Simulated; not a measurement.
# Ca2Ti2Si2O10, a composed functional: a self-consistent calculation at fixed positions

Program: an electronic-structure code (development build), plane waves with its own PAW datasets. The cell matches entry 9001325 of the Crystallography Open Database, at 0.972 times its volume per atom.

## Input

Lengths are in Å, energies in eV and positions fractional. Keys for the starting density, mixing and convergence are left out.

```yaml
crystal:
  lattice:
    - [3.24597007, 4.31277195, 0.0]
    - [3.24597007, -4.31277195, 0.0]
    - [2.84017924, 0.0, -6.40017735]
  atoms:
    - { symbol: Ca, position: [0.1675, 0.8325, 0.25] }
    - { symbol: Ca, position: [0.8325, 0.1675, 0.75] }
    - { symbol: Ti, position: [0.5, 0.5, 0.0] }
    - { symbol: Ti, position: [0.5, 0.5, 0.5] }
    - { symbol: Si, position: [0.183, 0.817, 0.75] }
    - { symbol: Si, position: [0.817, 0.183, 0.25] }
    - { symbol: O, position: [0.5719, 0.4281, 0.75] }
    - { symbol: O, position: [0.4281, 0.5719, 0.25] }
    - { symbol: O, position: [0.252, 0.119, 0.5896] }
    - { symbol: O, position: [0.881, 0.748, 0.9104] }
    - { symbol: O, position: [0.748, 0.881, 0.4104] }
    - { symbol: O, position: [0.119, 0.252, 0.0896] }
    - { symbol: O, position: [0.3924, 0.813, 0.8814] }
    - { symbol: O, position: [0.187, 0.6076, 0.6186] }
    - { symbol: O, position: [0.6076, 0.187, 0.1186] }
    - { symbol: O, position: [0.813, 0.3924, 0.3814] }
kpoints:
  mp_grid: { grid: [4, 4, 3], shift: [0.5, 0.5, 0.5] }
magnetization:
  spin_polarized: true
scf:
  occupations: { method: fermi_dirac }
hamiltonian:
  pseudopotentials: { kind: paw }
  xc: { exchange: pbe, correlation: lyp }
basis:
  ecutwfc: 420
```

## Result

- Free energy: -15616.8487 eV per cell, -976.0530 eV per atom (its zero depends on the PAW datasets)
- Energy extrapolated to zero smearing: -15616.8487 eV per cell
- Valence electrons: 112
- k-points at the start of the run: 16
- Spin: collinear, with every site's spin moment under 0.01 μB

Electrons near each atom are the smooth valence density's integral over a sphere (radii in Å: Ca 1.40, Ti 1.40, Si 1.40, O 0.95). The spheres may overlap, only waves up to 11 Å⁻¹ are summed, and the values aren't ionic charges.

| Atom | Electrons |
|---|---|
| Ca 1 | 8.58 |
| Ca 2 | 8.58 |
| Ti 3 | 12.16 |
| Ti 4 | 12.16 |
| Si 5 | 7.40 |
| Si 6 | 7.40 |
| O 7 | 5.82 |
| O 8 | 5.82 |
| O 9 | 5.89 |
| O 10 | 5.89 |
| O 11 | 5.89 |
| O 12 | 5.89 |
| O 13 | 5.89 |
| O 14 | 5.89 |
| O 15 | 5.89 |
| O 16 | 5.89 |

Long-wave Fourier components of the smooth valence density, as its integral over the cell times exp(-iG·r), in electrons:

| h k l | d, Å | Re | Im |
|---|---|---|---|
| 1 0 0 | 4.889 | -15.8 | 0.00 |
| 0 1 0 | 4.889 | -15.8 | 0.00 |
| 0 1 1 | 4.720 | 3.07 | 0.00 |
| 1 0 1 | 4.720 | -3.07 | 0.00 |
| 1 -1 0 | 4.313 | 10.2 | 0.00 |
| 1 -1 1 | 3.576 | 0.37 | 0.00 |
| 1 -1 -1 | 3.576 | -0.37 | 0.00 |
| 0 1 -1 | 3.378 | 1.40 | 0.00 |
| 1 0 -1 | 3.378 | -1.40 | 0.00 |
| 0 1 2 | 3.215 | -27.8 | 0.00 |
| 1 0 2 | 3.215 | -27.8 | 0.00 |
| 0 0 2 | 3.200 | 0.95 | 0.00 |
| 1 1 0 | 2.967 | 28.7 | 0.00 |
| 1 1 2 | 2.819 | -6.97 | 0.00 |

This state isn't known to be the ground state.
